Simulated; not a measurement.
# Cs4Te4Ag20S8, r2SCAN: a self-consistent calculation at fixed positions

Program: an electronic-structure code (development build), plane waves with its own PAW datasets. The cell is a slab in vacuum. It was generated, and needn't be a real material.

## Input

Lengths are in Å, energies in eV and positions fractional. Keys for the starting density, mixing and convergence are left out.

```yaml
crystal:
  lattice:
    - [11.054697, 0.0, 0.0]
    - [-0.146724, -4.214012, 0.0]
    - [0.0, 0.0, 32.36479527]
  atoms:
    - { symbol: Cs, position: [0.469674, 0.53615, 0.26263105] }
    - { symbol: Cs, position: [0.478075, 0.590052, 0.39625625] }
    - { symbol: Cs, position: [0.481494, 0.555082, 0.53532701] }
    - { symbol: Cs, position: [0.481141, 0.538377, 0.6669888] }
    - { symbol: Te, position: [0.994093, 0.494802, 0.26880442] }
    - { symbol: Te, position: [0.99073, 0.524722, 0.40143259] }
    - { symbol: Te, position: [0.966386, 0.568135, 0.5344516] }
    - { symbol: Te, position: [0.974905, 0.67082, 0.66728215] }
    - { symbol: Ag, position: [0.966089, 0.986134, 0.33371859] }
    - { symbol: Ag, position: [0.992564, 0.048481, 0.46482524] }
    - { symbol: Ag, position: [0.003606, 0.045911, 0.60800663] }
    - { symbol: Ag, position: [0.980033, 0.076559, 0.73579637] }
    - { symbol: Ag, position: [0.193671, 0.564355, 0.3392115] }
    - { symbol: Ag, position: [0.172536, 0.56946, 0.47264453] }
    - { symbol: Ag, position: [0.186119, 0.580644, 0.6006645] }
    - { symbol: Ag, position: [0.17818, 0.593885, 0.73012986] }
    - { symbol: Ag, position: [0.199083, 0.02772, 0.26987478] }
    - { symbol: Ag, position: [0.176571, 0.982208, 0.40330317] }
    - { symbol: Ag, position: [0.169076, 0.038781, 0.52589242] }
    - { symbol: Ag, position: [0.172601, 0.122054, 0.67034377] }
    - { symbol: Ag, position: [0.823659, 0.536356, 0.33662797] }
    - { symbol: Ag, position: [0.785167, 0.594579, 0.46453653] }
    - { symbol: Ag, position: [0.795949, 0.626828, 0.60075547] }
    - { symbol: Ag, position: [0.784554, 0.637008, 0.73385895] }
    - { symbol: Ag, position: [0.795645, 0.994813, 0.27466587] }
    - { symbol: Ag, position: [0.79666, 0.033847, 0.39638435] }
    - { symbol: Ag, position: [0.800125, 0.071767, 0.53453329] }
    - { symbol: Ag, position: [0.782727, 0.117912, 0.65826067] }
    - { symbol: S, position: [0.325074, 0.993883, 0.33779023] }
    - { symbol: S, position: [0.309696, 0.048597, 0.47326651] }
    - { symbol: S, position: [0.302826, 0.047476, 0.60034608] }
    - { symbol: S, position: [0.294328, 0.120911, 0.73736896] }
    - { symbol: S, position: [0.688626, 0.056281, 0.33884945] }
    - { symbol: S, position: [0.668219, 0.040086, 0.46450125] }
    - { symbol: S, position: [0.66673, 0.062453, 0.60453283] }
    - { symbol: S, position: [0.646895, 0.111073, 0.73470837] }
kpoints:
  mp_grid: { grid: [2, 4, 1], shift: [0.5, 0.0, 0.0] }
magnetization:
  spin_polarized: false
scf:
  occupations: { method: fermi_dirac }
  lower_state_search: "off"
hamiltonian:
  pseudopotentials: { kind: paw }
  xc: r2scan
efield:
  axis: 3
  dipole_correction: true
  amplitude: -0.056
basis:
  ecutwfc: 500
```

## Result

- Free energy: -210052.7231 eV per cell, -5834.7979 eV per atom (its zero depends on the PAW datasets)
- Energy extrapolated to zero smearing: -210052.6369 eV per cell
- Valence electrons: 528
- k-points at the start of the run: 4
- Spin: not polarised

Electrons near each atom are the smooth valence density's integral over a sphere (radii in Å: Cs 1.40, Te 1.40, Ag 1.40, S 1.32). The spheres may overlap, only waves up to 11 Å⁻¹ are summed, and the values aren't ionic charges.

| Atom | Electrons |
|---|---|
| Cs 1 | 6.67 |
| Cs 2 | 6.71 |
| Cs 3 | 6.69 |
| Cs 4 | 6.70 |
| Te 5 | 14.10 |
| Te 6 | 14.23 |
| Te 7 | 14.19 |
| Te 8 | 14.24 |
| Ag 9 | 18.21 |
| Ag 10 | 18.08 |
| Ag 11 | 18.16 |
| Ag 12 | 17.91 |
| Ag 13 | 18.16 |
| Ag 14 | 18.16 |
| Ag 15 | 18.15 |
| Ag 16 | 18.08 |
| Ag 17 | 17.93 |
| Ag 18 | 18.08 |
| Ag 19 | 18.21 |
| Ag 20 | 18.12 |
| Ag 21 | 18.32 |
| Ag 22 | 18.17 |
| Ag 23 | 18.21 |
| Ag 24 | 17.96 |
| Ag 25 | 18.08 |
| Ag 26 | 18.30 |
| Ag 27 | 18.08 |
| Ag 28 | 18.28 |
| S 29 | 5.41 |
| S 30 | 5.40 |
| S 31 | 5.35 |
| S 32 | 5.23 |
| S 33 | 5.54 |
| S 34 | 5.37 |
| S 35 | 5.56 |
| S 36 | 5.12 |

Long-wave Fourier components of the smooth valence density, as the integral over the cell of the density times exp(-iG·r), in electrons:

| h k l | d, Å | Re | Im |
|---|---|---|---|
| 0 0 1 | 32.365 | -316 | 4.67 |
| 0 0 2 | 16.182 | -31.0 | 4.31 |
| 1 0 0 | 11.048 | 185 | 15.0 |
| 0 0 3 | 10.788 | 107 | -9.76 |
| 1 0 1 | 10.456 | -114 | -7.80 |
| 1 0 -1 | 10.456 | -111 | -12.3 |
| 1 0 2 | 9.124 | -9.03 | 3.67 |
| 1 0 -2 | 9.124 | -7.28 | -4.98 |
| 0 0 4 | 8.091 | 24.6 | -1.24 |
| 1 0 3 | 7.719 | 38.0 | 1.02 |
| 1 0 -3 | 7.719 | 38.1 | 16.0 |
| 1 0 4 | 6.528 | 14.4 | -10.1 |
| 1 0 -4 | 6.528 | 1.30 | -8.19 |
| 0 0 5 | 6.473 | -58.5 | 6.15 |

This state isn't known to be the ground state.
